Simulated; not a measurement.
# Ca2Ti2O6, r2SCAN: a self-consistent calculation at fixed positions

Program: an electronic-structure code (development build), plane waves with its own PAW datasets. The cell matches entry 1567490 of the Crystallography Open Database, at 1.032 times its volume per atom.

## Input

Lengths are in Å, energies in eV and positions fractional. Keys for the starting density, mixing and convergence are left out.

```yaml
crystal:
  lattice:
    - [3.93843332, 0.0, 3.93843332]
    - [0.0, 3.93843332, 0.0]
    - [3.93843332, 0.0, -3.93843332]
  atoms:
    - { symbol: Ca, position: [0.0, 0.0, 0.0] }
    - { symbol: Ca, position: [0.5, 0.0, 0.5] }
    - { symbol: Ti, position: [0.0, 0.5, 0.5] }
    - { symbol: Ti, position: [0.5, 0.5, 0.0] }
    - { symbol: O, position: [0.25, 0.5, 0.75] }
    - { symbol: O, position: [0.75, 0.5, 0.25] }
    - { symbol: O, position: [0.0, 0.0, 0.5] }
    - { symbol: O, position: [0.5, 0.0, 0.0] }
    - { symbol: O, position: [0.25, 0.5, 0.25] }
    - { symbol: O, position: [0.75, 0.5, 0.75] }
kpoints:
  mp_grid: { grid: [3, 5, 3], shift: [0.5, 0.5, 0.5] }
magnetization:
  spin_polarized: true
scf:
  occupations: { method: fermi_dirac }
hamiltonian:
  pseudopotentials: { kind: paw }
  xc: r2scan
basis:
  ecutwfc: 500
```

## Result

- Free energy: -12081.5440 eV per cell, -1208.1544 eV per atom (its zero depends on the PAW datasets)
- Energy extrapolated to zero smearing: -12081.5440 eV per cell
- Valence electrons: 80
- k-points at the start of the run: 9
- Spin: collinear, with every site's spin moment under 0.01 μB

Electrons near each atom are the smooth valence density's integral over a sphere (radii in Å: Ca 1.40, Ti 1.40, O 0.95). The spheres may overlap, only waves up to 11 Å⁻¹ are summed, and the values aren't ionic charges.

| Atom | Electrons |
|---|---|
| Ca 1 | 8.28 |
| Ca 2 | 8.28 |
| Ti 3 | 11.85 |
| Ti 4 | 11.85 |
| O 5 | 5.74 |
| O 6 | 5.74 |
| O 7 | 5.74 |
| O 8 | 5.74 |
| O 9 | 5.74 |
| O 10 | 5.74 |

Long-wave Fourier components of the smooth valence density, as its integral over the cell times exp(-iG·r), in electrons:

| h k l | d, Å | Re | Im |
|---|---|---|---|
| 1 0 1 | 3.938 | -13.9 | 0.00 |
| 0 1 0 | 3.938 | -13.9 | 0.00 |
| 1 0 -1 | 3.938 | -13.9 | 0.00 |
| 0 0 2 | 2.785 | 15.2 | 0.00 |
| 1 1 1 | 2.785 | 15.2 | 0.00 |
| 1 1 -1 | 2.785 | 15.2 | 0.00 |
| 1 -1 1 | 2.785 | 15.2 | 0.00 |
| 1 -1 -1 | 2.785 | 15.2 | 0.00 |
| 2 0 0 | 2.785 | 15.2 | 0.00 |
| 2 1 0 | 2.274 | 18.9 | 0.00 |
| 2 -1 0 | 2.274 | 18.9 | 0.00 |
| 0 1 2 | 2.274 | 18.9 | 0.00 |
| 0 1 -2 | 2.274 | 18.9 | 0.00 |
| 2 0 2 | 1.969 | 34.1 | 0.00 |

This state isn't known to be the ground state.
